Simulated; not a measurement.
# Li2SnZn, HSE06: a self-consistent calculation at fixed positions

Program: an electronic-structure code (development build), plane waves with its own PAW datasets. The cell is strained, with displaced atoms. It was generated, and needn't be a real material.

## Input

Lengths are in Å, energies in eV and positions fractional. Keys for the starting density, mixing and convergence are left out.

```yaml
crystal:
  lattice:
    - [-0.032679, 3.277606, 3.310375]
    - [3.271052, 0.06961, 3.208086]
    - [3.39615, 3.300415, -0.055488]
  atoms:
    - { symbol: Li, position: [0.265445, 0.254437, 0.250121] }
    - { symbol: Li, position: [0.767111, 0.743292, 0.748507] }
    - { symbol: Sn, position: [0.006452, 0.993642, 0.014019] }
    - { symbol: Zn, position: [0.496555, 0.49787, 0.496701] }
kpoints:
  mp_grid: { grid: [3, 3, 3], shift: [0, 0, 0] }
magnetization:
  spin_polarized: false
scf:
  occupations: { method: cold, width: 0.1424 }
hamiltonian:
  pseudopotentials: { kind: paw }
  xc: hse06
basis:
  ecutwfc: 420
```

## Result

The hybrid ran on the mesh above. Its free energy and density were then corrected to a 5×5×5 mesh, by adding the change that a PBE run showed between the two meshes.

- Free energy: -9757.7886 eV per cell, -2439.4472 eV per atom (its zero depends on the PAW datasets)
- Valence electrons: 32
- k-points at the start of the run: 14
- Spin: not polarised

Electrons near each atom are the smooth valence density's integral over a sphere (radii in Å: Li 1.40, Sn 1.40, Zn 1.40). The spheres may overlap, only waves up to 11 Å⁻¹ are summed, and the values aren't ionic charges.

| Atom | Electrons |
|---|---|
| Li 1 | 2.78 |
| Li 2 | 2.77 |
| Sn 3 | 12.22 |
| Zn 4 | 10.99 |

Long-wave Fourier components of the smooth valence density, as its integral over the cell times exp(-iG·r), in electrons:

| h k l | d, Å | Re | Im |
|---|---|---|---|
| 0 0 1 | 3.882 | 0.30 | -1.07 |
| 1 0 0 | 3.848 | 0.34 | -0.61 |
| 1 1 1 | 3.799 | 0.43 | -1.41 |
| 0 1 0 | 3.693 | 0.07 | 0.26 |
| 0 1 1 | 3.346 | 13.9 | -0.17 |
| 1 1 0 | 3.284 | 13.7 | 0.69 |
| 1 0 1 | 3.253 | 13.6 | -0.35 |
| 1 0 -1 | 2.402 | 17.1 | -0.03 |
| 1 1 2 | 2.366 | 16.7 | -0.83 |
| 2 1 1 | 2.329 | 16.5 | -0.85 |
| 1 -1 0 | 2.300 | 16.4 | -0.78 |
| 0 1 -1 | 2.294 | 16.4 | 0.74 |
| 1 2 1 | 2.290 | 16.4 | -0.07 |
| 0 1 2 | 2.050 | -1.08 | -1.09 |

This state isn't known to be the ground state.
